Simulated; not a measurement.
# Rh2ErIr2, PBE: a self-consistent calculation at fixed positions

Program: an electronic-structure code (development build), plane waves with its own PAW datasets. The cell is a known structure type with other elements put in, at an estimated volume. It was generated, and needn't be a real material.

## Input

Lengths are in Å, energies in eV and positions fractional. Keys for the starting density, mixing and convergence are left out.

```yaml
crystal:
  lattice:
    - [0.0, 3.934214, 0.0]
    - [3.934214, 0.0, 0.0]
    - [1.967107, 1.967107, -4.853836]
  atoms:
    - { symbol: Rh, position: [0.75, 0.25, 0.5] }
    - { symbol: Rh, position: [0.25, 0.75, 0.5] }
    - { symbol: Er, position: [0.0, 0.0, 0.0] }
    - { symbol: Ir, position: [0.362, 0.362, 0.276] }
    - { symbol: Ir, position: [0.638, 0.638, 0.724] }
kpoints:
  mp_grid: { grid: [5, 5, 4], shift: [0.0, 0.0, 0.0] }
magnetization:
  spin_polarized: false
scf:
  occupations: { method: tetrahedron }
  lower_state_search: "off"
hamiltonian:
  pseudopotentials: { kind: paw }
  xc: pbe
basis:
  ecutwfc: 420
```

## Result

- Free energy: -48756.9236 eV per cell, -9751.3847 eV per atom (its zero depends on the PAW datasets)
- Valence electrons: 90
- k-points at the start of the run: 33
- Spin: not polarised

Electrons near each atom are the smooth valence density's integral over a sphere (radii in Å: Rh 1.40, Er 1.40, Ir 1.40). The spheres may overlap, only waves up to 11 Å⁻¹ are summed, and the values aren't ionic charges.

| Atom | Electrons |
|---|---|
| Rh 1 | 17.61 |
| Rh 2 | 17.61 |
| Er 3 | 20.16 |
| Ir 4 | 16.98 |
| Ir 5 | 16.98 |

Long-wave Fourier components of the smooth valence density, as its integral over the cell times exp(-iG·r), in electrons:

| h k l | d, Å | Re | Im |
|---|---|---|---|
| 0 0 1 | 4.854 | -14.2 | 0.00 |
| 0 1 0 | 3.646 | 1.15 | 0.00 |
| 0 1 1 | 3.646 | 1.15 | 0.00 |
| 1 0 0 | 3.646 | 1.15 | 0.00 |
| 1 0 1 | 3.646 | 1.15 | 0.00 |
| 1 1 1 | 2.782 | 12.1 | 0.00 |
| 1 -1 0 | 2.782 | 12.1 | 0.00 |
| 0 1 -1 | 2.499 | 26.6 | 0.00 |
| 1 0 -1 | 2.499 | 26.6 | 0.00 |
| 0 1 2 | 2.499 | 26.6 | 0.00 |
| 1 0 2 | 2.499 | 26.6 | 0.00 |
| 0 0 2 | 2.427 | 15.1 | 0.00 |
| 1 1 0 | 2.414 | 27.0 | 0.00 |
| 1 1 2 | 2.414 | 27.0 | 0.00 |

This state isn't known to be the ground state.
